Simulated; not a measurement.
# TeO2La2, PBE: a self-consistent calculation at fixed positions

Program: an electronic-structure code (development build), plane waves with its own PAW datasets. The cell is a known structure type with other elements put in, at an estimated volume. It was generated, and needn't be a real material.

## Input

Lengths are in Å, energies in eV and positions fractional. Keys for the starting density, mixing and convergence are left out.

```yaml
crystal:
  lattice:
    - [0.0, 4.132013, 0.0]
    - [4.132013, 0.0, 0.0]
    - [2.066007, 2.066007, -6.532293]
  atoms:
    - { symbol: Te, position: [0.0, 0.0, 0.0] }
    - { symbol: O, position: [0.25, 0.75, 0.5] }
    - { symbol: O, position: [0.75, 0.25, 0.5] }
    - { symbol: La, position: [0.33894, 0.33894, 0.32212] }
    - { symbol: La, position: [0.66106, 0.66106, 0.67788] }
kpoints:
  mp_grid: { grid: [5, 5, 3], shift: [0.0, 0.0, 0.0] }
magnetization:
  spin_polarized: false
scf:
  occupations: { method: methfessel_paxton, width: 0.0653 }
  lower_state_search: "off"
hamiltonian:
  pseudopotentials: { kind: paw }
  xc: pbe
basis:
  ecutwfc: 420
```

## Result

- Free energy: -20625.0493 eV per cell, -4125.0099 eV per atom (its zero depends on the PAW datasets)
- Energy extrapolated to zero smearing: -20625.0493 eV per cell
- Valence electrons: 50
- k-points at the start of the run: 24
- Spin: not polarised

Electrons near each atom are the smooth valence density's integral over a sphere (radii in Å: Te 1.40, O 0.95, La 1.40). The spheres may overlap, only waves up to 11 Å⁻¹ are summed, and the values aren't ionic charges.

| Atom | Electrons |
|---|---|
| Te 1 | 14.19 |
| O 2 | 5.71 |
| O 3 | 5.71 |
| La 4 | 8.27 |
| La 5 | 8.27 |

Long-wave Fourier components of the smooth valence density, as its integral over the cell times exp(-iG·r), in electrons:

| h k l | d, Å | Re | Im |
|---|---|---|---|
| 0 0 1 | 6.532 | -4.80 | 0.00 |
| 0 1 0 | 3.940 | 5.42 | 0.00 |
| 0 1 1 | 3.940 | 5.42 | 0.00 |
| 1 0 0 | 3.940 | 5.42 | 0.00 |
| 1 0 1 | 3.940 | 5.42 | 0.00 |
| 0 0 2 | 3.266 | 14.0 | 0.00 |
| 0 1 2 | 2.998 | 17.5 | 0.00 |
| 0 1 -1 | 2.998 | 17.5 | 0.00 |
| 1 0 2 | 2.998 | 17.5 | 0.00 |
| 1 0 -1 | 2.998 | 17.5 | 0.00 |
| 1 1 1 | 2.922 | 7.89 | 0.00 |
| 1 -1 0 | 2.922 | 7.89 | 0.00 |
| 1 1 0 | 2.667 | 13.9 | 0.00 |
| 1 1 2 | 2.667 | 13.9 | 0.00 |

This state isn't known to be the ground state.
